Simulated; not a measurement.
# Th2Se6Mn2, PBE: a self-consistent calculation at fixed positions

Program: an electronic-structure code (development build), plane waves with its own PAW datasets. The cell is strained, with displaced atoms. It was generated, and needn't be a real material.

## Input

Lengths are in Å, energies in eV and positions fractional. Keys for the starting density, mixing and convergence are left out.

```yaml
crystal:
  lattice:
    - [4.090087, 0.059975, -0.11286]
    - [1.949845, -6.427127, -0.214371]
    - [0.260092, -0.229308, -9.407755]
  atoms:
    - { symbol: Th, position: [0.71016, 0.492327, 0.760839] }
    - { symbol: Th, position: [0.251214, 0.481222, 0.25414] }
    - { symbol: Se, position: [0.047214, 0.841391, 0.73983] }
    - { symbol: Se, position: [0.912678, 0.191731, 0.257071] }
    - { symbol: Mn, position: [0.949832, 0.019697, 0.988106] }
    - { symbol: Mn, position: [0.003758, 0.960513, 0.494558] }
    - { symbol: Se, position: [0.378462, 0.305981, 0.951249] }
    - { symbol: Se, position: [0.618461, 0.745594, 0.408963] }
    - { symbol: Se, position: [0.598964, 0.695606, 0.091673] }
    - { symbol: Se, position: [0.345862, 0.283048, 0.549015] }
kpoints:
  mp_grid: { grid: [5, 3, 2], shift: [0.5, 0.0, 0.0] }
magnetization:
  spin_polarized: false
scf:
  occupations: { method: fermi_dirac }
  lower_state_search: "off"
hamiltonian:
  pseudopotentials: { kind: paw }
  xc: pbe
basis:
  ecutwfc: 420
```

## Result

- Free energy: -67085.2859 eV per cell, -6708.5286 eV per atom (its zero depends on the PAW datasets)
- Energy extrapolated to zero smearing: -67085.0513 eV per cell
- Valence electrons: 150
- k-points at the start of the run: 16
- Spin: not polarised

Electrons near each atom are the smooth valence density's integral over a sphere (radii in Å: Th 1.40, Se 1.40, Mn 1.40). The spheres may overlap, only waves up to 11 Å⁻¹ are summed, and the values aren't ionic charges.

| Atom | Electrons |
|---|---|
| Th 1 | 8.50 |
| Th 2 | 8.66 |
| Se 3 | 15.09 |
| Se 4 | 15.20 |
| Mn 5 | 13.94 |
| Mn 6 | 14.19 |
| Se 7 | 15.16 |
| Se 8 | 15.01 |
| Se 9 | 15.10 |
| Se 10 | 14.98 |

Long-wave Fourier components of the smooth valence density, as its integral over the cell times exp(-iG·r), in electrons:

| h k l | d, Å | Re | Im |
|---|---|---|---|
| 0 0 1 | 9.388 | -1.30 | -6.85 |
| 0 1 0 | 6.449 | 8.64 | -0.87 |
| 0 1 1 | 5.444 | -8.56 | -1.58 |
| 0 1 -1 | 5.196 | -3.92 | -8.74 |
| 0 0 2 | 4.694 | 17.1 | 3.49 |
| 1 0 0 | 3.929 | 8.57 | 2.81 |
| 0 1 2 | 3.889 | 17.3 | -2.47 |
| 1 1 0 | 3.859 | 18.3 | 4.67 |
| 0 1 -2 | 3.708 | 13.4 | -9.38 |
| 1 0 1 | 3.676 | 8.59 | 10.8 |
| 1 1 1 | 3.658 | -16.0 | 3.45 |
| 1 0 -1 | 3.575 | -17.7 | -0.99 |
| 1 1 -1 | 3.486 | 28.8 | -5.08 |
| 0 2 0 | 3.224 | -23.9 | 10.9 |

This state isn't known to be the ground state.
